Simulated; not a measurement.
# Si4H4MnAlNi2, r2SCAN: a self-consistent calculation at fixed positions

Program: an electronic-structure code (development build), plane waves with its own PAW datasets. The cell is a stack of two films. It was generated, and needn't be a real material.

## Input

Lengths are in Å, energies in eV and positions fractional. Keys for the starting density, mixing and convergence are left out.

```yaml
crystal:
  lattice:
    - [3.928992, -0.000205, -0.001055]
    - [1.964319, 3.403552, -0.001017]
    - [-0.003914, -0.002096, 14.569475]
  atoms:
    - { symbol: Si, position: [0.7523, 0.990963, 0.20888] }
    - { symbol: Si, position: [0.743561, 0.97274, 0.558766] }
    - { symbol: Si, position: [0.421715, 0.650509, 0.15114] }
    - { symbol: Si, position: [0.432323, 0.643401, 0.508292] }
    - { symbol: H, position: [0.778898, 0.942562, 0.297849] }
    - { symbol: H, position: [0.755678, 0.981244, 0.652702] }
    - { symbol: H, position: [0.452563, 0.623514, 0.059972] }
    - { symbol: H, position: [0.437115, 0.638854, 0.410055] }
    - { symbol: Mn, position: [0.18078, 0.794831, 0.928115] }
    - { symbol: Al, position: [0.515263, 0.112119, 0.8179] }
    - { symbol: Ni, position: [0.837828, 0.477953, 0.875798] }
    - { symbol: Ni, position: [0.172813, 0.794926, 0.75662] }
kpoints:
  mp_grid: { grid: [5, 5, 2], shift: [0.0, 0.0, 0.5] }
magnetization:
  spin_polarized: false
scf:
  occupations: { method: fermi_dirac }
  lower_state_search: "off"
hamiltonian:
  pseudopotentials: { kind: paw }
  xc: r2scan
basis:
  ecutwfc: 500
```

## Result

- Free energy: -18749.3106 eV per cell, -1562.4425 eV per atom (its zero depends on the PAW datasets)
- Energy extrapolated to zero smearing: -18749.1727 eV per cell
- Valence electrons: 74
- k-points at the start of the run: 25
- Spin: not polarised

Electrons near each atom are the smooth valence density's integral over a sphere (radii in Å: Si 1.40, H 0.66, Mn 1.40, Al 1.40, Ni 1.38). The spheres may overlap, only waves up to 11 Å⁻¹ are summed, and the values aren't ionic charges.

| Atom | Electrons |
|---|---|
| Si 1 | 3.77 |
| Si 2 | 3.76 |
| Si 3 | 3.73 |
| Si 4 | 3.70 |
| H 5 | 0.83 |
| H 6 | 0.79 |
| H 7 | 0.82 |
| H 8 | 0.75 |
| Mn 9 | 14.36 |
| Al 10 | 2.42 |
| Ni 11 | 17.86 |
| Ni 12 | 17.51 |

Long-wave Fourier components of the smooth valence density, as its integral over the cell times exp(-iG·r), in electrons:

| h k l | d, Å | Re | Im |
|---|---|---|---|
| 0 0 1 | 14.569 | 22.9 | 33.1 |
| 0 0 2 | 7.285 | -8.01 | 24.0 |
| 0 0 3 | 4.856 | -17.8 | 10.5 |
| 0 0 4 | 3.642 | -2.55 | 8.10 |
| 0 1 0 | 3.404 | -5.02 | 26.2 |
| 1 0 0 | 3.403 | 14.2 | -7.76 |
| 1 1 0 | 3.403 | 22.1 | -5.65 |
| 0 1 -1 | 3.315 | 6.77 | 11.7 |
| 0 1 1 | 3.314 | -23.1 | 3.65 |
| 1 0 -1 | 3.314 | 1.34 | -16.9 |
| 1 1 -1 | 3.314 | 0.50 | -21.4 |
| 1 0 1 | 3.314 | 18.5 | 12.5 |
| 1 1 1 | 3.313 | 11.2 | 3.93 |
| 0 1 -2 | 3.084 | 1.58 | 5.87 |

This state isn't known to be the ground state.
